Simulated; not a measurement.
# S2SrCr, PBE: a self-consistent calculation at fixed positions

Program: an electronic-structure code (development build), plane waves with its own PAW datasets. The cell is a known structure type with other elements put in, at an estimated volume. It was generated, and needn't be a real material.

## Input

Lengths are in Å, energies in eV and positions fractional. Keys for the starting density, mixing and convergence are left out.

```yaml
crystal:
  lattice:
    - [3.65096362, 0.0, 0.0]
    - [-1.82548181, 3.16182799, 0.0]
    - [-1.82548181, 1.05394266, 6.78531158]
  atoms:
    - { symbol: S, position: [0.264, 0.736, 0.792] }
    - { symbol: S, position: [0.736, 0.264, 0.208] }
    - { symbol: Sr, position: [0.5, 0.5, 0.5] }
    - { symbol: Cr, position: [0.0, 0.0, 0.0] }
kpoints:
  mp_grid: { grid: [6, 6, 3], shift: [0.5, 0.5, 0.5] }
magnetization:
  spin_polarized: false
scf:
  occupations: { method: fermi_dirac, width: 0.0392 }
  lower_state_search: "off"
hamiltonian:
  pseudopotentials: { kind: paw }
  xc: pbe
basis:
  ecutwfc: 420
```

## Result

- Free energy: -8729.1874 eV per cell, -2182.2968 eV per atom (its zero depends on the PAW datasets)
- Energy extrapolated to zero smearing: -8729.1603 eV per cell
- Valence electrons: 36
- k-points at the start of the run: 33
- Spin: not polarised

Electrons near each atom are the smooth valence density's integral over a sphere (radii in Å: S 1.32, Sr 1.40, Cr 1.40). The spheres may overlap, only waves up to 11 Å⁻¹ are summed, and the values aren't ionic charges.

| Atom | Electrons |
|---|---|
| S 1 | 5.42 |
| S 2 | 5.42 |
| Sr 3 | 8.16 |
| Cr 4 | 13.11 |

Long-wave Fourier components of the smooth valence density, as its integral over the cell times exp(-iG·r), in electrons:

| h k l | d, Å | Re | Im |
|---|---|---|---|
| 0 0 1 | 6.785 | 7.21 | 0.00 |
| 0 0 2 | 3.393 | 9.71 | 0.00 |
| 0 1 0 | 3.124 | 4.25 | 0.00 |
| 1 0 0 | 3.124 | 4.25 | 0.00 |
| 1 -1 -1 | 3.124 | 4.25 | 0.00 |
| 0 1 1 | 3.019 | 8.78 | 0.00 |
| 1 0 -1 | 3.019 | 8.78 | 0.00 |
| 1 -1 0 | 3.019 | 8.78 | 0.00 |
| 0 1 -1 | 2.686 | 16.7 | 0.00 |
| 1 0 1 | 2.686 | 16.7 | 0.00 |
| 1 -1 -2 | 2.686 | 16.7 | 0.00 |
| 0 1 2 | 2.497 | 3.13 | 0.00 |
| 1 0 -2 | 2.497 | 3.13 | 0.00 |
| 1 -1 1 | 2.497 | 3.13 | 0.00 |

This state isn't known to be the ground state.
